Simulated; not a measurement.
# Sr2H2Br2, a composed functional: a self-consistent calculation at fixed positions

Program: an electronic-structure code (development build), plane waves with its own PAW datasets. The cell is a known structure type with other elements put in, at an estimated volume. It was generated, and needn't be a real material.

## Input

Lengths are in Å, energies in eV and positions fractional. Keys for the starting density, mixing and convergence are left out.

```yaml
crystal:
  lattice:
    - [4.240767, 0.0, 0.0]
    - [0.0, 4.240767, 0.0]
    - [0.0, 0.0, 7.199994]
  atoms:
    - { symbol: Sr, position: [0.0, 0.5, 0.199] }
    - { symbol: Sr, position: [0.5, 0.0, 0.801] }
    - { symbol: H, position: [0.0, 0.0, 0.0] }
    - { symbol: H, position: [0.5, 0.5, 0.0] }
    - { symbol: Br, position: [0.0, 0.5, 0.66] }
    - { symbol: Br, position: [0.5, 0.0, 0.34] }
kpoints:
  mp_grid: { grid: [4, 4, 3], shift: [0.5, 0.5, 0.0] }
magnetization:
  spin_polarized: false
scf:
  occupations: { method: fermi_dirac }
  lower_state_search: "off"
hamiltonian:
  pseudopotentials: { kind: paw }
  xc: { exchange: r2scan, correlation: pbesol }
basis:
  ecutwfc: 500
```

## Result

- Free energy: -12764.3277 eV per cell, -2127.3880 eV per atom (its zero depends on the PAW datasets)
- Energy extrapolated to zero smearing: -12764.3277 eV per cell
- Valence electrons: 36
- k-points at the start of the run: 6
- Spin: not polarised

Electrons near each atom are the smooth valence density's integral over a sphere (radii in Å: Sr 1.40, H 0.66, Br 1.40). The spheres may overlap, only waves up to 11 Å⁻¹ are summed, and the values aren't ionic charges.

| Atom | Electrons |
|---|---|
| Sr 1 | 7.98 |
| Sr 2 | 7.98 |
| H 3 | 0.66 |
| H 4 | 0.66 |
| Br 5 | 6.20 |
| Br 6 | 6.20 |

Long-wave Fourier components of the smooth valence density, as its integral over the cell times exp(-iG·r), in electrons:

| h k l | d, Å | Re | Im |
|---|---|---|---|
| 0 0 1 | 7.200 | 0.87 | 0.00 |
| 0 1 1 | 3.654 | 0.00 | 4.07 |
| 0 1 -1 | 3.654 | 0.00 | -4.07 |
| 1 0 1 | 3.654 | 0.00 | -4.07 |
| 1 0 -1 | 3.654 | 0.00 | 4.07 |
| 0 0 2 | 3.600 | -10.3 | 0.00 |
| 1 1 0 | 2.999 | -13.4 | 0.00 |
| 1 -1 0 | 2.999 | -13.4 | 0.00 |
| 1 1 1 | 2.768 | 1.61 | 0.00 |
| 1 1 -1 | 2.768 | 1.61 | 0.00 |
| 1 -1 1 | 2.768 | 1.61 | 0.00 |
| 1 -1 -1 | 2.768 | 1.61 | 0.00 |
| 0 1 2 | 2.744 | 0.00 | 9.33 |
| 0 1 -2 | 2.744 | 0.00 | -9.33 |

This state isn't known to be the ground state.
